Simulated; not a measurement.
# O6Bi2TeMg, PBE: a self-consistent calculation at fixed positions

Program: an electronic-structure code (development build), plane waves with its own PAW datasets. The cell is a known structure type with other elements put in, at an estimated volume. It was generated, and needn't be a real material.

## Input

Lengths are in Å, energies in eV and positions fractional. Keys for the starting density, mixing and convergence are left out.

```yaml
crystal:
  lattice:
    - [0.0, 3.992961, 3.992961]
    - [3.992961, 0.0, 3.992961]
    - [3.992961, 3.992961, 0.0]
  atoms:
    - { symbol: O, position: [0.7392, 0.2608, 0.2608] }
    - { symbol: O, position: [0.2608, 0.7392, 0.2608] }
    - { symbol: O, position: [0.2608, 0.7392, 0.7392] }
    - { symbol: O, position: [0.7392, 0.2608, 0.7392] }
    - { symbol: O, position: [0.2608, 0.2608, 0.7392] }
    - { symbol: O, position: [0.7392, 0.7392, 0.2608] }
    - { symbol: Bi, position: [0.25, 0.25, 0.25] }
    - { symbol: Bi, position: [0.75, 0.75, 0.75] }
    - { symbol: Te, position: [0.5, 0.5, 0.5] }
    - { symbol: Mg, position: [0.0, 0.0, 0.0] }
kpoints:
  mp_grid: { grid: [4, 4, 4], shift: [0.0, 0.0, 0.0] }
magnetization:
  spin_polarized: false
scf:
  occupations: { method: fermi_dirac }
  lower_state_search: "off"
hamiltonian:
  pseudopotentials: { kind: paw }
  xc: pbe
basis:
  ecutwfc: 420
```

## Result

- Free energy: -37096.9605 eV per cell, -3709.6961 eV per atom (its zero depends on the PAW datasets)
- Energy extrapolated to zero smearing: -37096.9032 eV per cell
- Valence electrons: 92
- k-points at the start of the run: 8
- Spin: not polarised

Electrons near each atom are the smooth valence density's integral over a sphere (radii in Å: O 0.95, Bi 1.40, Te 1.40, Mg 1.40). The spheres may overlap, only waves up to 11 Å⁻¹ are summed, and the values aren't ionic charges.

| Atom | Electrons |
|---|---|
| O 1 | 5.73 |
| O 2 | 5.73 |
| O 3 | 5.73 |
| O 4 | 5.73 |
| O 5 | 5.73 |
| O 6 | 5.73 |
| Bi 7 | 12.54 |
| Bi 8 | 12.54 |
| Te 9 | 15.53 |
| Mg 10 | 9.57 |

Long-wave Fourier components of the smooth valence density, as its integral over the cell times exp(-iG·r), in electrons:

| h k l | d, Å | Re | Im |
|---|---|---|---|
| 0 0 1 | 4.611 | -5.95 | 0.00 |
| 0 1 0 | 4.611 | -5.95 | 0.00 |
| 1 0 0 | 4.611 | -5.95 | 0.00 |
| 1 1 1 | 4.611 | -5.95 | 0.00 |
| 0 1 1 | 3.993 | 9.41 | 0.00 |
| 1 0 1 | 3.993 | 9.41 | 0.00 |
| 1 1 0 | 3.993 | 9.41 | 0.00 |
| 0 1 -1 | 2.823 | 21.7 | 0.00 |
| 1 0 -1 | 2.823 | 21.7 | 0.00 |
| 1 1 2 | 2.823 | 21.7 | 0.00 |
| 1 2 1 | 2.823 | 21.7 | 0.00 |
| 1 -1 0 | 2.823 | 21.7 | 0.00 |
| 2 1 1 | 2.823 | 21.7 | 0.00 |
| 0 1 2 | 2.408 | -0.58 | 0.00 |

This state isn't known to be the ground state.
